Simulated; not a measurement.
# Cd8Ge8, r2SCAN: a self-consistent calculation at fixed positions

Program: an electronic-structure code (development build), plane waves with its own PAW datasets. The cell is a known structure type with other elements put in, at an estimated volume. It was generated, and needn't be a real material.

## Input

Lengths are in Å, energies in eV and positions fractional. Keys for the starting density, mixing and convergence are left out.

```yaml
crystal:
  lattice:
    - [5.975847, 0.0, 0.0]
    - [0.0, 7.621491, 0.0]
    - [0.0, 0.0, 7.873601]
  atoms:
    - { symbol: Cd, position: [0.456, 0.119, 0.872] }
    - { symbol: Cd, position: [0.044, 0.881, 0.372] }
    - { symbol: Cd, position: [0.956, 0.381, 0.128] }
    - { symbol: Cd, position: [0.544, 0.619, 0.628] }
    - { symbol: Cd, position: [0.544, 0.881, 0.128] }
    - { symbol: Cd, position: [0.956, 0.119, 0.628] }
    - { symbol: Cd, position: [0.044, 0.619, 0.872] }
    - { symbol: Cd, position: [0.456, 0.381, 0.372] }
    - { symbol: Ge, position: [0.136, 0.072, 0.108] }
    - { symbol: Ge, position: [0.364, 0.928, 0.608] }
    - { symbol: Ge, position: [0.636, 0.428, 0.892] }
    - { symbol: Ge, position: [0.864, 0.572, 0.392] }
    - { symbol: Ge, position: [0.864, 0.928, 0.892] }
    - { symbol: Ge, position: [0.636, 0.072, 0.392] }
    - { symbol: Ge, position: [0.364, 0.572, 0.108] }
    - { symbol: Ge, position: [0.136, 0.428, 0.608] }
kpoints:
  mp_grid: { grid: [3, 3, 3], shift: [0.5, 0.0, 0.5] }
magnetization:
  spin_polarized: false
scf:
  occupations: { method: fermi_dirac }
  lower_state_search: "off"
hamiltonian:
  pseudopotentials: { kind: paw }
  xc: r2scan
basis:
  ecutwfc: 500
```

## Result

- Free energy: -100562.6214 eV per cell, -6285.1638 eV per atom (its zero depends on the PAW datasets)
- Energy extrapolated to zero smearing: -100562.4625 eV per cell
- Valence electrons: 272
- k-points at the start of the run: 8
- Spin: not polarised

Electrons near each atom are the smooth valence density's integral over a sphere (radii in Å: Cd 1.40, Ge 1.40). The spheres may overlap, only waves up to 11 Å⁻¹ are summed, and the values aren't ionic charges.

| Atom | Electrons |
|---|---|
| Cd 1 | 18.88 |
| Cd 2 | 18.88 |
| Cd 3 | 18.88 |
| Cd 4 | 18.88 |
| Cd 5 | 18.88 |
| Cd 6 | 18.88 |
| Cd 7 | 18.88 |
| Cd 8 | 18.88 |
| Ge 9 | 12.96 |
| Ge 10 | 12.96 |
| Ge 11 | 12.96 |
| Ge 12 | 12.96 |
| Ge 13 | 12.96 |
| Ge 14 | 12.96 |
| Ge 15 | 12.96 |
| Ge 16 | 12.96 |

Long-wave Fourier components of the smooth valence density, as its integral over the cell times exp(-iG·r), in electrons:

| h k l | d, Å | Re | Im |
|---|---|---|---|
| 1 1 1 | 4.037 | -20.7 | 0.00 |
| 1 1 -1 | 4.037 | -20.7 | 0.00 |
| 1 -1 1 | 4.037 | -20.7 | 0.00 |
| 1 -1 -1 | 4.037 | -20.7 | 0.00 |
| 0 0 2 | 3.937 | 14.1 | 0.00 |
| 0 2 0 | 3.811 | 63.1 | 0.00 |
| 0 2 1 | 3.430 | 42.7 | 0.00 |
| 0 2 -1 | 3.430 | -42.7 | 0.00 |
| 1 0 2 | 3.288 | -28.9 | 0.00 |
| 1 0 -2 | 3.288 | 28.9 | 0.00 |
| 1 1 2 | 3.019 | -92.3 | 0.00 |
| 1 1 -2 | 3.019 | 92.3 | 0.00 |
| 1 -1 2 | 3.019 | 92.3 | 0.00 |
| 1 -1 -2 | 3.019 | -92.3 | 0.00 |

This state isn't known to be the ground state.
